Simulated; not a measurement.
# Pd2Sb2, r2SCAN: a self-consistent calculation at fixed positions

Program: an electronic-structure code (development build), plane waves with its own PAW datasets. The cell matches entry 9008907 of the Crystallography Open Database, at 0.989 times its volume per atom.

## Input

Lengths are in Å, energies in eV and positions fractional. Keys for the starting density, mixing and convergence are left out.

```yaml
crystal:
  lattice:
    - [4.05465818, 0.0, 0.0]
    - [-2.02732909, 3.51143361, 0.0]
    - [0.0, 0.0, 5.56095871]
  atoms:
    - { symbol: Pd, position: [0.0, 0.0, 0.0] }
    - { symbol: Pd, position: [0.0, 0.0, 0.5] }
    - { symbol: Sb, position: [0.33333, 0.66667, 0.25] }
    - { symbol: Sb, position: [0.66666, 0.33333, 0.75] }
kpoints:
  mp_grid: { grid: [5, 5, 3], shift: [0.0, 0.0, 0.5] }
magnetization:
  spin_polarized: false
scf:
  occupations: { method: fermi_dirac }
  lower_state_search: "off"
hamiltonian:
  pseudopotentials: { kind: paw }
  xc: r2scan
basis:
  ecutwfc: 500
```

## Result

- Free energy: -26971.4589 eV per cell, -6742.8647 eV per atom (its zero depends on the PAW datasets)
- Energy extrapolated to zero smearing: -26971.4336 eV per cell
- Valence electrons: 66
- k-points at the start of the run: 10
- Spin: not polarised

Electrons near each atom are the smooth valence density's integral over a sphere (radii in Å: Pd 1.40, Sb 1.40). The spheres may overlap, only waves up to 11 Å⁻¹ are summed, and the values aren't ionic charges.

| Atom | Electrons |
|---|---|
| Pd 1 | 17.53 |
| Pd 2 | 17.53 |
| Sb 3 | 13.17 |
| Sb 4 | 13.17 |

Long-wave Fourier components of the smooth valence density, as its integral over the cell times exp(-iG·r), in electrons:

| h k l | d, Å | Re | Im |
|---|---|---|---|
| 0 1 0 | 3.511 | 16.1 | 0.00 |
| 1 0 0 | 3.511 | 16.1 | 0.00 |
| 1 -1 0 | 3.511 | 16.1 | 0.00 |
| 0 1 1 | 2.969 | 15.2 | 0.00 |
| 0 1 -1 | 2.969 | -15.2 | 0.00 |
| 1 0 1 | 2.969 | -15.2 | 0.00 |
| 1 0 -1 | 2.969 | 15.2 | 0.00 |
| 1 -1 1 | 2.969 | 15.2 | 0.00 |
| 1 -1 -1 | 2.969 | -15.2 | 0.00 |
| 0 0 2 | 2.780 | 5.36 | 0.00 |
| 0 1 2 | 2.180 | 23.2 | 0.00 |
| 0 1 -2 | 2.180 | 23.2 | 0.00 |
| 1 0 2 | 2.180 | 23.2 | 0.00 |
| 1 0 -2 | 2.180 | 23.2 | 0.00 |

This state isn't known to be the ground state.
